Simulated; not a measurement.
# B2, PBE: a self-consistent calculation at fixed positions

Program: an electronic-structure code (development build), plane waves with its own PAW datasets. The system is an isolated atom, molecule or cluster in a periodic box.

## Input

Lengths are in Å, energies in eV and positions fractional. Keys for the starting density, mixing and convergence are left out.

```yaml
crystal:
  lattice:
    - [10.218567, 0.0, 0.0]
    - [0.0, 8.059052, 0.0]
    - [0.0, 0.0, 6.978029]
  atoms:
    - { symbol: B, position: [0.056927, 0.734906, 0.494275] }
    - { symbol: B, position: [0.186238, 0.657216, 0.441465] }
kpoints:
  mp_grid: { grid: [1, 1, 1], shift: [0.0, 0.0, 0.0] }
magnetization:
  spin_polarized: false
scf:
  occupations: { method: fermi_dirac }
  lower_state_search: "off"
hamiltonian:
  pseudopotentials: { kind: paw }
  xc: pbe
basis:
  ecutwfc: 420
```

## Result

- Free energy: -301.8946 eV per cell, -150.9473 eV per atom (its zero depends on the PAW datasets)
- Energy extrapolated to zero smearing: -301.7501 eV per cell
- Valence electrons: 6
- k-points at the start of the run: 1
- Spin: not polarised

Electrons near each atom are the smooth valence density's integral over a sphere (radii in Å: B 1.15). The spheres may overlap, only waves up to 11 Å⁻¹ are summed, and the values aren't ionic charges.

| Atom | Electrons |
|---|---|
| B 1 | 2.46 |
| B 2 | 2.46 |

Long-wave Fourier components of the smooth valence density, as its integral over the cell times exp(-iG·r), in electrons:

| h k l | d, Å | Re | Im |
|---|---|---|---|
| 1 0 0 | 10.219 | 3.67 | -3.52 |
| 0 1 0 | 8.059 | -1.69 | 4.81 |
| 0 0 1 | 6.978 | -4.87 | -1.00 |
| 1 1 0 | 6.328 | 1.97 | 4.35 |
| 1 -1 0 | 6.328 | -3.48 | -1.76 |
| 1 0 1 | 5.763 | -3.82 | 2.41 |
| 1 0 -1 | 5.763 | -2.24 | 3.24 |
| 0 1 1 | 5.275 | 2.10 | -3.50 |
| 0 1 -1 | 5.275 | 0.60 | -4.38 |
| 2 0 0 | 5.109 | 0.13 | -3.05 |
| 1 1 1 | 4.688 | -0.91 | -4.00 |
| 1 1 -1 | 4.688 | -2.28 | -3.15 |
| 1 -1 1 | 4.688 | 2.86 | 2.27 |
| 1 -1 -1 | 4.688 | 2.78 | 0.76 |

This state isn't known to be the ground state.
